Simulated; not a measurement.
# Cl6Cs2Ni2, RPBE: a self-consistent calculation at fixed positions

Program: an electronic-structure code (development build), plane waves with its own PAW datasets. The cell is a known structure type with other elements put in, at an estimated volume. It was generated, and needn't be a real material.

## Input

Lengths are in Å, energies in eV and positions fractional. Keys for the starting density, mixing and convergence are left out.

```yaml
crystal:
  lattice:
    - [3.579621, 6.200081, 0.0]
    - [-3.579621, 6.200081, 0.0]
    - [0.0, 0.0, 5.965869]
  atoms:
    - { symbol: Cl, position: [0.159, 0.159, 0.25], spin: 0.0 }
    - { symbol: Cl, position: [0.841, 0.318, 0.75], spin: 0.0 }
    - { symbol: Cl, position: [0.682, 0.159, 0.25], spin: 0.0 }
    - { symbol: Cl, position: [0.841, 0.841, 0.75], spin: 0.0 }
    - { symbol: Cl, position: [0.159, 0.682, 0.25], spin: 0.0 }
    - { symbol: Cl, position: [0.318, 0.841, 0.75], spin: 0.0 }
    - { symbol: Cs, position: [0.3333, 0.3334, 0.75], spin: 0.0 }
    - { symbol: Cs, position: [0.6666, 0.6667, 0.25], spin: 0.0 }
    - { symbol: Ni, position: [0.0, 0.0, 0.0], spin: 2.0 }
    - { symbol: Ni, position: [0.0, 0.0, 0.5], spin: -2.0 }
kpoints:
  mp_grid: { grid: [3, 3, 3], shift: [0.0, 0.0, 0.5] }
magnetization:
  spin_polarized: true
  magnetic_field: 53.54
scf:
  occupations: { method: gaussian, width: 0.1983 }
hamiltonian:
  pseudopotentials: { kind: paw }
  xc: rpbe
basis:
  ecutwfc: 420
```

## Result

- Free energy: -29561.7081 eV per cell, -2956.1708 eV per atom (its zero depends on the PAW datasets)
- Energy extrapolated to zero smearing: -29561.7081 eV per cell
- Valence electrons: 96
- k-points at the start of the run: 10
- Spin: collinear
- Total spin moment of the cell: about 0.0 μB

Electrons near each atom are the smooth valence density's integral over a sphere (radii in Å: Cl 1.28, Cs 1.40, Ni 1.38). The spheres may overlap, only waves up to 11 Å⁻¹ are summed, and the values aren't ionic charges. The spin moments are the program's own, from other spheres that don't overlap.

| Atom | Electrons | Spin moment, μB |
|---|---|---|
| Cl 1 | 6.24 | 0.00 |
| Cl 2 | 6.24 | 0.00 |
| Cl 3 | 6.24 | 0.00 |
| Cl 4 | 6.24 | 0.00 |
| Cl 5 | 6.24 | 0.00 |
| Cl 6 | 6.24 | 0.00 |
| Cs 7 | 6.72 | 0.00 |
| Cs 8 | 6.72 | 0.00 |
| Ni 9 | 17.15 | 1.50 |
| Ni 10 | 17.15 | -1.50 |

Long-wave Fourier components of the smooth valence density, as its integral over the cell times exp(-iG·r), in electrons:

| h k l | d, Å | Re | Im |
|---|---|---|---|
| 0 1 0 | 6.200 | 34.4 | 0.00 |
| 1 0 0 | 6.200 | 34.4 | 0.00 |
| 1 1 0 | 6.200 | 34.4 | 0.00 |
| 0 1 1 | 4.299 | 0.98 | 0.00 |
| 0 1 -1 | 4.299 | -0.98 | 0.00 |
| 1 0 1 | 4.299 | 0.98 | 0.00 |
| 1 0 -1 | 4.299 | -0.98 | 0.00 |
| 1 1 1 | 4.299 | -0.98 | 0.00 |
| 1 1 -1 | 4.299 | 0.98 | 0.00 |
| 1 -1 0 | 3.580 | 28.4 | 0.01 |
| 1 2 0 | 3.580 | 28.4 | 0.00 |
| 2 1 0 | 3.580 | 28.4 | 0.00 |
| 0 2 0 | 3.100 | 13.1 | 0.00 |
| 2 0 0 | 3.100 | 13.1 | 0.00 |

This state isn't known to be the ground state.
